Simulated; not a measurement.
# Au, CAM-B3LYP: a self-consistent calculation at fixed positions

Program: an electronic-structure code (development build), plane waves with its own PAW datasets. The system is an isolated atom, molecule or cluster in a periodic box.

## Input

Lengths are in Å, energies in eV and positions fractional. Keys for the starting density, mixing and convergence are left out.

```yaml
crystal:
  lattice:
    - [9.874869, 0.0, 0.0]
    - [0.0, 10.221291, 0.0]
    - [0.0, 0.0, 10.051767]
  atoms:
    - { symbol: Au, position: [0.5, 0.5, 0.5], spin: 1.0 }
kpoints:
  mp_grid: { grid: [1, 1, 1], shift: [0, 0, 0] }
magnetization:
  spin_polarized: true
scf:
  occupations: { method: gaussian, width: 0.0168 }
hamiltonian:
  pseudopotentials: { kind: paw }
  xc: cam_b3lyp
basis:
  ecutwfc: 420
```

## Result

- Free energy: -13178.6175 eV per cell, -13178.6175 eV per atom (its zero depends on the PAW datasets)
- Valence electrons: 19
- k-points at the start of the run: 1
- Spin: collinear
- Total spin moment of the cell: about 1.0 μB

Electrons near each atom are the smooth valence density's integral over a sphere (radii in Å: Au 1.40). The spheres may overlap, only waves up to 11 Å⁻¹ are summed, and the values aren't ionic charges. The spin moments are the program's own, from other spheres that don't overlap.

| Atom | Electrons | Spin moment, μB |
|---|---|---|
| Au 1 | 17.56 | 1.00 |

Long-wave Fourier components of the smooth valence density, as its integral over the cell times exp(-iG·r), in electrons:

| h k l | d, Å | Re | Im |
|---|---|---|---|
| 0 1 0 | 10.221 | -18.1 | 0.00 |
| 0 0 1 | 10.052 | -18.1 | 0.00 |
| 1 0 0 | 9.875 | -18.1 | 0.00 |
| 0 1 1 | 7.167 | 17.3 | 0.00 |
| 0 1 -1 | 7.167 | 17.3 | 0.00 |
| 1 1 0 | 7.102 | 17.3 | 0.00 |
| 1 -1 0 | 7.102 | 17.3 | 0.00 |
| 1 0 1 | 7.044 | 17.3 | 0.00 |
| 1 0 -1 | 7.044 | 17.3 | 0.00 |
| 1 1 1 | 5.800 | -16.5 | 0.00 |
| 1 1 -1 | 5.800 | -16.5 | 0.00 |
| 1 -1 1 | 5.800 | -16.5 | 0.00 |
| 1 -1 -1 | 5.800 | -16.5 | 0.00 |
| 0 2 0 | 5.111 | 15.9 | 0.00 |

This state isn't known to be the ground state.
